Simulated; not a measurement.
# Ti4Ca4S8, r2SCAN: a self-consistent calculation at fixed positions

Program: an electronic-structure code (development build), plane waves with its own PAW datasets. The cell is a known structure type with other elements put in, at an estimated volume. It was generated, and needn't be a real material.

## Input

Lengths are in Å, energies in eV and positions fractional. Keys for the starting density, mixing and convergence are left out.

```yaml
crystal:
  lattice:
    - [3.971785, 5.831878, 0.0]
    - [-3.375186, 5.831878, 0.0]
    - [0.107034, 0.248107, 6.589113]
  atoms:
    - { symbol: Ti, position: [0.506, 0.2282, 0.5138] }
    - { symbol: Ti, position: [0.494, 0.7718, 0.4862] }
    - { symbol: Ca, position: [0.03, 0.7181, 0.013] }
    - { symbol: Ca, position: [0.97, 0.2819, 0.987] }
    - { symbol: Ti, position: [0.9187, 0.8064, 0.4977] }
    - { symbol: Ti, position: [0.0813, 0.1936, 0.5023] }
    - { symbol: S, position: [0.1033, 0.4336, 0.7569] }
    - { symbol: S, position: [0.8967, 0.5664, 0.2431] }
    - { symbol: S, position: [0.6638, 0.899, 0.7863] }
    - { symbol: S, position: [0.3362, 0.101, 0.2137] }
    - { symbol: S, position: [0.1349, 0.8809, 0.771] }
    - { symbol: S, position: [0.8651, 0.1191, 0.229] }
    - { symbol: S, position: [0.6979, 0.3757, 0.7441] }
    - { symbol: S, position: [0.3021, 0.6243, 0.2559] }
    - { symbol: Ca, position: [0.537, 0.1986, 0.009] }
    - { symbol: Ca, position: [0.463, 0.8014, 0.991] }
kpoints:
  mp_grid: { grid: [3, 3, 3], shift: [0.5, 0.0, 0.5] }
magnetization:
  spin_polarized: false
scf:
  occupations: { method: fermi_dirac }
  lower_state_search: "off"
hamiltonian:
  pseudopotentials: { kind: paw }
  xc: r2scan
basis:
  ecutwfc: 500
```

## Result

- Free energy: -24565.9216 eV per cell, -1535.3701 eV per atom (its zero depends on the PAW datasets)
- Energy extrapolated to zero smearing: -24565.8085 eV per cell
- Valence electrons: 136
- k-points at the start of the run: 14
- Spin: not polarised

Electrons near each atom are the smooth valence density's integral over a sphere (radii in Å: Ti 1.40, Ca 1.40, S 1.32). The spheres may overlap, only waves up to 11 Å⁻¹ are summed, and the values aren't ionic charges.

| Atom | Electrons |
|---|---|
| Ti 1 | 10.60 |
| Ti 2 | 10.60 |
| Ca 3 | 9.40 |
| Ca 4 | 9.40 |
| Ti 5 | 10.80 |
| Ti 6 | 10.80 |
| S 7 | 5.65 |
| S 8 | 5.65 |
| S 9 | 5.75 |
| S 10 | 5.75 |
| S 11 | 5.62 |
| S 12 | 5.62 |
| S 13 | 5.51 |
| S 14 | 5.51 |
| Ca 15 | 9.09 |
| Ca 16 | 9.09 |

Long-wave Fourier components of the smooth valence density, as its integral over the cell times exp(-iG·r), in electrons:

| h k l | d, Å | Re | Im |
|---|---|---|---|
| 0 0 1 | 6.589 | -4.13 | 0.00 |
| 1 0 0 | 6.355 | 3.84 | 0.00 |
| 0 1 0 | 6.072 | 11.2 | 0.00 |
| 1 1 0 | 5.828 | -7.01 | 0.00 |
| 1 0 1 | 4.651 | -1.03 | 0.00 |
| 1 0 -1 | 4.501 | 6.37 | 0.00 |
| 0 1 1 | 4.483 | -4.01 | 0.00 |
| 1 1 1 | 4.449 | 2.28 | 0.00 |
| 0 1 -1 | 4.448 | -6.21 | 0.00 |
| 1 1 -1 | 4.286 | 1.77 | 0.00 |
| 1 -1 0 | 3.668 | -8.48 | 0.00 |
| 2 1 0 | 3.507 | -7.07 | 0.00 |
| 1 2 0 | 3.364 | -2.03 | 0.00 |
| 0 0 2 | 3.295 | 30.9 | 0.00 |

This state isn't known to be the ground state.
